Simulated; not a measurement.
# Ho4Na4O2, PBE: a self-consistent calculation at fixed positions

Program: an electronic-structure code (development build), plane waves with its own PAW datasets. The cell is a known structure type with other elements put in, at an estimated volume. It was generated, and needn't be a real material.

## Input

Lengths are in Å, energies in eV and positions fractional. Keys for the starting density, mixing and convergence are left out.

```yaml
crystal:
  lattice:
    - [0.0, 0.0, 5.67589611]
    - [6.49772143, 0.0, 0.0]
    - [3.24886071, 5.67826342, -2.83794805]
  atoms:
    - { symbol: Ho, position: [0.84922, 0.29914, 0.69844] }
    - { symbol: Ho, position: [0.15078, 0.70086, 0.30156] }
    - { symbol: Ho, position: [0.65078, 0.99758, 0.30156] }
    - { symbol: Ho, position: [0.34922, 0.00242, 0.69844] }
    - { symbol: Na, position: [0.59013, 0.58214, 0.18026] }
    - { symbol: Na, position: [0.40987, 0.41786, 0.81974] }
    - { symbol: Na, position: [0.90987, 0.7624, 0.81974] }
    - { symbol: Na, position: [0.09013, 0.2376, 0.18026] }
    - { symbol: O, position: [0.25, 0.5, 0.0] }
    - { symbol: O, position: [0.75, 0.5, 0.0] }
kpoints:
  mp_grid: { grid: [4, 3, 3], shift: [0.5, 0.0, 0.0] }
magnetization:
  spin_polarized: true
scf:
  occupations: { method: gaussian, width: 0.2513 }
hamiltonian:
  pseudopotentials: { kind: paw }
  xc: pbe
basis:
  ecutwfc: 420
```

## Result

- Free energy: -52353.7238 eV per cell, -5235.3724 eV per atom (its zero depends on the PAW datasets)
- Energy extrapolated to zero smearing: -52353.4677 eV per cell
- Valence electrons: 132
- k-points at the start of the run: 18 (the crystal's symmetry wasn't imposed)
- Spin: collinear
- Total spin moment of the cell: about 0.0 μB

Electrons near each atom are the smooth valence density's integral over a sphere (radii in Å: Ho 1.40, Na 1.40, O 0.95). The spheres may overlap, only waves up to 11 Å⁻¹ are summed, and the values aren't ionic charges. The spin moments are the program's own, from other spheres that don't overlap.

| Atom | Electrons | Spin moment, μB |
|---|---|---|
| Ho 1 | 18.87 | 3.42 |
| Ho 2 | 18.87 | -3.42 |
| Ho 3 | 18.87 | -3.42 |
| Ho 4 | 18.87 | 3.42 |
| Na 5 | 8.82 | 0.00 |
| Na 6 | 8.82 | 0.00 |
| Na 7 | 8.82 | 0.00 |
| Na 8 | 8.82 | 0.00 |
| O 9 | 5.58 | 0.00 |
| O 10 | 5.58 | 0.00 |

Long-wave Fourier components of the smooth valence density, as its integral over the cell times exp(-iG·r), in electrons:

| h k l | d, Å | Re | Im |
|---|---|---|---|
| 0 0 1 | 5.678 | 2.07 | 0.00 |
| 0 1 0 | 5.640 | 0.98 | 0.00 |
| 0 1 1 | 5.640 | 0.98 | 0.00 |
| 1 -1 0 | 3.415 | -22.1 | 0.00 |
| 1 1 1 | 3.415 | 22.1 | 0.00 |
| 1 1 -1 | 3.415 | -22.1 | 0.00 |
| 1 -1 -2 | 3.415 | 22.1 | 0.00 |
| 0 1 -1 | 3.271 | -40.7 | 0.00 |
| 0 1 2 | 3.271 | -40.7 | 0.00 |
| 0 2 1 | 3.249 | -22.0 | 0.00 |
| 0 0 2 | 2.839 | -49.1 | 0.00 |
| 2 0 -1 | 2.838 | 69.1 | 0.00 |
| 0 2 0 | 2.820 | 7.79 | 0.00 |
| 0 2 2 | 2.820 | 7.79 | 0.00 |

This state isn't known to be the ground state. An open f shell has many self-consistent states, and a run often ends in a higher one.
